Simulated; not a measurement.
# Rh2Sb2Se2, a composed functional: a self-consistent calculation at fixed positions

Program: an electronic-structure code (development build), plane waves with its own PAW datasets. The cell is a known structure type with other elements put in, at an estimated volume. It was generated, and needn't be a real material.

## Input

Lengths are in Å, energies in eV and positions fractional. Keys for the starting density, mixing and convergence are left out.

```yaml
crystal:
  lattice:
    - [5.023614, 0.0, 0.0]
    - [0.0, 6.032873, 0.0]
    - [0.0, 0.0, 3.719516]
  atoms:
    - { symbol: Rh, position: [0.2806, 0.0, 0.0] }
    - { symbol: Rh, position: [0.7194, 0.5, 0.5] }
    - { symbol: Sb, position: [0.0412, 0.374, 0.0] }
    - { symbol: Sb, position: [0.9588, 0.874, 0.5] }
    - { symbol: Se, position: [0.454, 0.6337, 0.0] }
    - { symbol: Se, position: [0.546, 0.1337, 0.5] }
kpoints:
  mp_grid: { grid: [4, 3, 5], shift: [0.0, 0.5, 0.0] }
magnetization:
  spin_polarized: false
scf:
  occupations: { method: fermi_dirac }
  lower_state_search: "off"
hamiltonian:
  pseudopotentials: { kind: paw }
  xc: { exchange: rpw86, correlation: lda }
basis:
  ecutwfc: 420
```

## Result

- Free energy: -37261.5264 eV per cell, -6210.2544 eV per atom (its zero depends on the PAW datasets)
- Energy extrapolated to zero smearing: -37261.5118 eV per cell
- Valence electrons: 96
- k-points at the start of the run: 18
- Spin: not polarised

Electrons near each atom are the smooth valence density's integral over a sphere (radii in Å: Rh 1.40, Sb 1.40, Se 1.40). The spheres may overlap, only waves up to 11 Å⁻¹ are summed, and the values aren't ionic charges.

| Atom | Electrons |
|---|---|
| Rh 1 | 16.76 |
| Rh 2 | 16.76 |
| Sb 3 | 13.34 |
| Sb 4 | 13.34 |
| Se 5 | 15.44 |
| Se 6 | 15.44 |

Long-wave Fourier components of the smooth valence density, as the integral over the cell of the density times exp(-iG·r), in electrons:

| h k l | d, Å | Re | Im |
|---|---|---|---|
| 1 0 0 | 5.024 | -8.38 | 0.00 |
| 1 1 0 | 3.860 | 1.42 | -16.6 |
| 1 -1 0 | 3.860 | -1.42 | -16.6 |
| 0 1 1 | 3.166 | -5.57 | 3.56 |
| 0 1 -1 | 3.166 | -5.57 | 3.56 |
| 0 2 0 | 3.016 | 19.1 | -3.90 |
| 1 0 1 | 2.989 | 0.00 | -32.0 |
| 1 0 -1 | 2.989 | 0.00 | -32.0 |
| 1 1 1 | 2.679 | -1.65 | -25.5 |
| 1 1 -1 | 2.679 | -1.65 | -25.5 |
| 1 -1 1 | 2.679 | -1.65 | 25.5 |
| 1 -1 -1 | 2.679 | -1.65 | 25.5 |
| 1 2 0 | 2.586 | -1.64 | 33.9 |
| 1 -2 0 | 2.586 | -1.64 | -33.9 |

This state isn't known to be the ground state.
